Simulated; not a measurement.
# Bi2Fe2O6, r2SCAN: a self-consistent calculation at fixed positions

Program: an electronic-structure code (development build), plane waves with its own PAW datasets. The cell matches entry 7233675 of the Crystallography Open Database, at 0.983 times its volume per atom.

## Input

Lengths are in Å, energies in eV and positions fractional. Keys for the starting density, mixing and convergence are left out.

```yaml
crystal:
  lattice:
    - [2.77479386, 1.60203489, 4.59908228]
    - [-2.77479386, 1.60203489, 4.59908228]
    - [0.0, -3.20405983, 4.59908228]
  atoms:
    - { symbol: Bi, position: [0.0, 0.0, 0.0] }
    - { symbol: Bi, position: [0.5, 0.5, 0.5] }
    - { symbol: Fe, position: [0.22109, 0.22109, 0.22109] }
    - { symbol: Fe, position: [0.72109, 0.72109, 0.72109] }
    - { symbol: O, position: [0.3983, 0.52383, 0.93489] }
    - { symbol: O, position: [0.93489, 0.3983, 0.52383] }
    - { symbol: O, position: [0.52383, 0.93489, 0.3983] }
    - { symbol: O, position: [0.43489, 0.02383, 0.8983] }
    - { symbol: O, position: [0.02383, 0.8983, 0.43489] }
    - { symbol: O, position: [0.8983, 0.43489, 0.02383] }
kpoints:
  mp_grid: { grid: [4, 4, 4], shift: [0.0, 0.0, 0.0] }
magnetization:
  spin_polarized: false
scf:
  occupations: { method: fermi_dirac, width: 0.1069 }
  lower_state_search: "off"
hamiltonian:
  pseudopotentials: { kind: paw }
  xc: r2scan
basis:
  ecutwfc: 500
```

## Result

- Free energy: -37201.1013 eV per cell, -3720.1101 eV per atom (its zero depends on the PAW datasets)
- Energy extrapolated to zero smearing: -37200.9395 eV per cell
- Valence electrons: 98
- k-points at the start of the run: 13
- Spin: not polarised

Electrons near each atom are the smooth valence density's integral over a sphere (radii in Å: Bi 1.40, Fe 1.40, O 0.95). The spheres may overlap, only waves up to 11 Å⁻¹ are summed, and the values aren't ionic charges.

| Atom | Electrons |
|---|---|
| Bi 1 | 12.63 |
| Bi 2 | 12.63 |
| Fe 3 | 16.15 |
| Fe 4 | 16.15 |
| O 5 | 5.68 |
| O 6 | 5.68 |
| O 7 | 5.68 |
| O 8 | 5.68 |
| O 9 | 5.68 |
| O 10 | 5.68 |

Long-wave Fourier components of the smooth valence density, as its integral over the cell times exp(-iG·r), in electrons:

| h k l | d, Å | Re | Im |
|---|---|---|---|
| 0 1 1 | 3.943 | -10.2 | -15.7 |
| 1 0 1 | 3.943 | -10.2 | -15.7 |
| 1 1 0 | 3.943 | -10.2 | -15.7 |
| 1 2 1 | 2.802 | 26.5 | 8.42 |
| 1 1 2 | 2.802 | 26.5 | 8.42 |
| 2 1 1 | 2.802 | 26.5 | 8.42 |
| 0 1 -1 | 2.775 | 26.5 | 0.00 |
| 1 0 -1 | 2.775 | 26.5 | 0.00 |
| 1 -1 0 | 2.775 | 26.5 | 0.00 |
| 0 1 2 | 2.376 | -8.59 | 6.77 |
| 1 0 2 | 2.376 | 8.59 | -6.77 |
| 1 2 0 | 2.376 | -8.59 | 6.77 |
| 0 2 1 | 2.376 | 8.59 | -6.77 |
| 2 1 0 | 2.376 | 8.59 | -6.77 |

This state isn't known to be the ground state.
